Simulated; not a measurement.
# N2SbTh2, Hartree-Fock: a self-consistent calculation at fixed positions

Program: an electronic-structure code (development build), plane waves with its own PAW datasets. The cell is strained, with displaced atoms. It was generated, and needn't be a real material.

## Input

Lengths are in Å, energies in eV and positions fractional. Keys for the starting density, mixing and convergence are left out.

```yaml
crystal:
  lattice:
    - [-0.014531, 4.080418, -0.004371]
    - [4.077551, -0.014531, -0.00779]
    - [2.044564, 2.040269, -6.9165]
  atoms:
    - { symbol: "N", position: [0.258423, 0.745879, 0.500907] }
    - { symbol: "N", position: [0.750879, 0.253469, 0.49372] }
    - { symbol: Sb, position: [0.990603, 0.989108, 0.006741] }
    - { symbol: Th, position: [0.35241, 0.339341, 0.311626] }
    - { symbol: Th, position: [0.656311, 0.655206, 0.691324] }
kpoints:
  mp_grid: { grid: [3, 3, 2], shift: [0, 0, 0] }
magnetization:
  spin_polarized: false
scf:
  occupations: { method: fermi_dirac }
hamiltonian:
  pseudopotentials: { kind: paw }
  xc: hf
basis:
  ecutwfc: 420
```

## Result

The hybrid ran on the mesh above. Its free energy and density were then corrected to a 5×5×3 mesh, by adding the change that a PBE run showed between the two meshes.

- Free energy: -33339.8522 eV per cell, -6667.9704 eV per atom (its zero depends on the PAW datasets)
- Valence electrons: 49
- k-points at the start of the run: 10
- Spin: not polarised

Electrons near each atom are the smooth valence density's integral over a sphere (radii in Å: N 1.02, Sb 1.40, Th 1.40). The spheres may overlap, only waves up to 11 Å⁻¹ are summed, and the values aren't ionic charges.

| Atom | Electrons |
|---|---|
| N 1 | 5.04 |
| N 2 | 5.04 |
| Sb 3 | 13.12 |
| Th 4 | 8.38 |
| Th 5 | 8.33 |

Long-wave Fourier components of the smooth valence density, as its integral over the cell times exp(-iG·r), in electrons:

| h k l | d, Å | Re | Im |
|---|---|---|---|
| 0 0 1 | 6.910 | -3.35 | -0.68 |
| 1 0 1 | 3.916 | 4.98 | 0.42 |
| 0 1 1 | 3.915 | 4.30 | 0.25 |
| 1 0 0 | 3.911 | 3.98 | 0.81 |
| 0 1 0 | 3.907 | 4.41 | 0.62 |
| 0 0 2 | 3.455 | 11.0 | -0.42 |
| 0 1 2 | 3.059 | 16.8 | -0.14 |
| 1 0 2 | 3.058 | 16.0 | -0.56 |
| 1 0 -1 | 3.051 | 16.4 | 0.76 |
| 0 1 -1 | 3.047 | 16.9 | 1.18 |
| 1 -1 0 | 2.895 | 8.47 | -0.17 |
| 1 1 1 | 2.874 | 8.31 | 0.67 |
| 1 -1 -1 | 2.671 | 12.5 | 0.02 |
| 1 -1 1 | 2.669 | 12.1 | -0.39 |

This state isn't known to be the ground state.
